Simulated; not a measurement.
# K2Sn2As2, r2SCAN: a self-consistent calculation at fixed positions

Program: an electronic-structure code (development build), plane waves with its own PAW datasets. The cell is a slab in vacuum. It was generated, and needn't be a real material.

## Input

Lengths are in Å, energies in eV and positions fractional. Keys for the starting density, mixing and convergence are left out.

```yaml
crystal:
  lattice:
    - [4.178842, 0.0, 0.0]
    - [-0.230225, 12.762445, 0.0]
    - [0.0, 0.0, 10.790641]
  atoms:
    - { symbol: K, position: [0.429616, 0.987465, 0.171714] }
    - { symbol: K, position: [0.914306, 0.494583, 0.270115] }
    - { symbol: Sn, position: [0.928805, 0.283465, 0.067474] }
    - { symbol: Sn, position: [0.920724, 0.783015, 0.051269] }
    - { symbol: As, position: [0.421154, 0.680213, 0.168063] }
    - { symbol: As, position: [0.869292, 0.163526, 0.292001] }
kpoints:
  mp_grid: { grid: [4, 2, 1], shift: [0.5, 0.5, 0.0] }
magnetization:
  spin_polarized: false
scf:
  occupations: { method: fermi_dirac }
  lower_state_search: "off"
hamiltonian:
  pseudopotentials: { kind: paw }
  xc: r2scan
basis:
  ecutwfc: 500
```

## Result

- Free energy: -24889.6447 eV per cell, -4148.2741 eV per atom (its zero depends on the PAW datasets)
- Energy extrapolated to zero smearing: -24889.5596 eV per cell
- Valence electrons: 76
- k-points at the start of the run: 4
- Spin: not polarised

Electrons near each atom are the smooth valence density's integral over a sphere (radii in Å: K 1.40, Sn 1.40, As 1.40). The spheres may overlap, only waves up to 11 Å⁻¹ are summed, and the values aren't ionic charges.

| Atom | Electrons |
|---|---|
| K 1 | 7.82 |
| K 2 | 7.80 |
| Sn 3 | 11.99 |
| Sn 4 | 12.09 |
| As 5 | 13.89 |
| As 6 | 13.70 |

Long-wave Fourier components of the smooth valence density, as the integral over the cell of the density times exp(-iG·r), in electrons:

| h k l | d, Å | Re | Im |
|---|---|---|---|
| 0 1 0 | 12.762 | 1.37 | 1.08 |
| 0 0 1 | 10.791 | 31.1 | -52.1 |
| 0 1 1 | 8.240 | -1.66 | 9.65 |
| 0 1 -1 | 8.240 | 1.24 | 11.1 |
| 0 2 0 | 6.381 | -22.5 | -11.1 |
| 0 2 1 | 5.493 | -35.0 | 15.1 |
| 0 2 -1 | 5.493 | -4.21 | -0.49 |
| 0 0 2 | 5.395 | -12.3 | -24.4 |
| 0 1 2 | 4.970 | 14.6 | 5.86 |
| 0 1 -2 | 4.970 | -14.1 | 4.04 |
| 0 3 0 | 4.254 | -0.38 | -2.89 |
| 1 0 0 | 4.178 | 15.4 | 12.9 |
| 0 2 2 | 4.120 | -10.7 | 31.7 |
| 0 2 -2 | 4.120 | -17.8 | 6.47 |

This state isn't known to be the ground state.
